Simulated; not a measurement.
# Pb4Ni2P4, HSE06: a self-consistent calculation at fixed positions

Program: an electronic-structure code (development build), plane waves with its own PAW datasets. The cell is a known structure type with other elements put in, at an estimated volume. It was generated, and needn't be a real material.

## Input

Lengths are in Å, energies in eV and positions fractional. Keys for the starting density, mixing and convergence are left out.

```yaml
crystal:
  lattice:
    - [6.253156, 0.0, 0.0]
    - [3.126578, -6.63632, 0.0]
    - [0.0, 0.0, -5.488774]
  atoms:
    - { symbol: Pb, position: [0.78674, 0.42652, 0.75] }
    - { symbol: Pb, position: [0.21326, 0.57348, 0.25] }
    - { symbol: Pb, position: [0.41364, 0.17272, 0.75] }
    - { symbol: Pb, position: [0.58636, 0.82728, 0.25] }
    - { symbol: Ni, position: [0.0, 0.0, 0.0] }
    - { symbol: Ni, position: [0.0, 0.0, 0.5] }
    - { symbol: P, position: [0.27219, 0.79576, 0.75] }
    - { symbol: P, position: [0.72781, 0.20424, 0.25] }
    - { symbol: P, position: [0.06795, 0.20424, 0.25] }
    - { symbol: P, position: [0.93205, 0.79576, 0.75] }
kpoints:
  mp_grid: { grid: [2, 2, 2], shift: [0, 0, 0] }
magnetization:
  spin_polarized: false
scf:
  occupations: { method: fermi_dirac, width: 0.0575 }
hamiltonian:
  pseudopotentials: { kind: paw }
  xc: hse06
basis:
  ecutwfc: 420
```

## Result

The hybrid ran on the mesh above. Its free energy and density were then corrected to a 3×3×4 mesh, by adding the change that a PBE run showed between the two meshes.

- Free energy: -62339.4270 eV per cell, -6233.9427 eV per atom (its zero depends on the PAW datasets)
- Valence electrons: 112
- k-points at the start of the run: 6
- Spin: not polarised

Electrons near each atom are the smooth valence density's integral over a sphere (radii in Å: Pb 1.40, Ni 1.38, P 1.39). The spheres may overlap, only waves up to 11 Å⁻¹ are summed, and the values aren't ionic charges.

| Atom | Electrons |
|---|---|
| Pb 1 | 11.84 |
| Pb 2 | 11.84 |
| Pb 3 | 11.84 |
| Pb 4 | 11.84 |
| Ni 5 | 18.26 |
| Ni 6 | 18.26 |
| P 7 | 4.82 |
| P 8 | 4.82 |
| P 9 | 4.82 |
| P 10 | 4.82 |

Long-wave Fourier components of the smooth valence density, as its integral over the cell times exp(-iG·r), in electrons:

| h k l | d, Å | Re | Im |
|---|---|---|---|
| 0 1 0 | 6.636 | 28.2 | 0.00 |
| 1 0 0 | 5.657 | 24.6 | 0.00 |
| 1 1 0 | 5.657 | 24.6 | 0.00 |
| 0 1 1 | 4.230 | 14.6 | 0.00 |
| 0 1 -1 | 4.230 | -14.6 | 0.00 |
| 1 0 1 | 3.939 | -5.38 | 0.00 |
| 1 0 -1 | 3.939 | 5.38 | 0.00 |
| 1 1 1 | 3.939 | 5.38 | 0.00 |
| 1 1 -1 | 3.939 | -5.38 | 0.00 |
| 1 2 0 | 3.612 | 17.7 | 0.00 |
| 1 -1 0 | 3.612 | 17.7 | 0.00 |
| 0 2 0 | 3.318 | 22.1 | 0.00 |
| 2 1 0 | 3.127 | 54.5 | 0.00 |
| 1 2 1 | 3.017 | -29.6 | 0.00 |

This state isn't known to be the ground state.
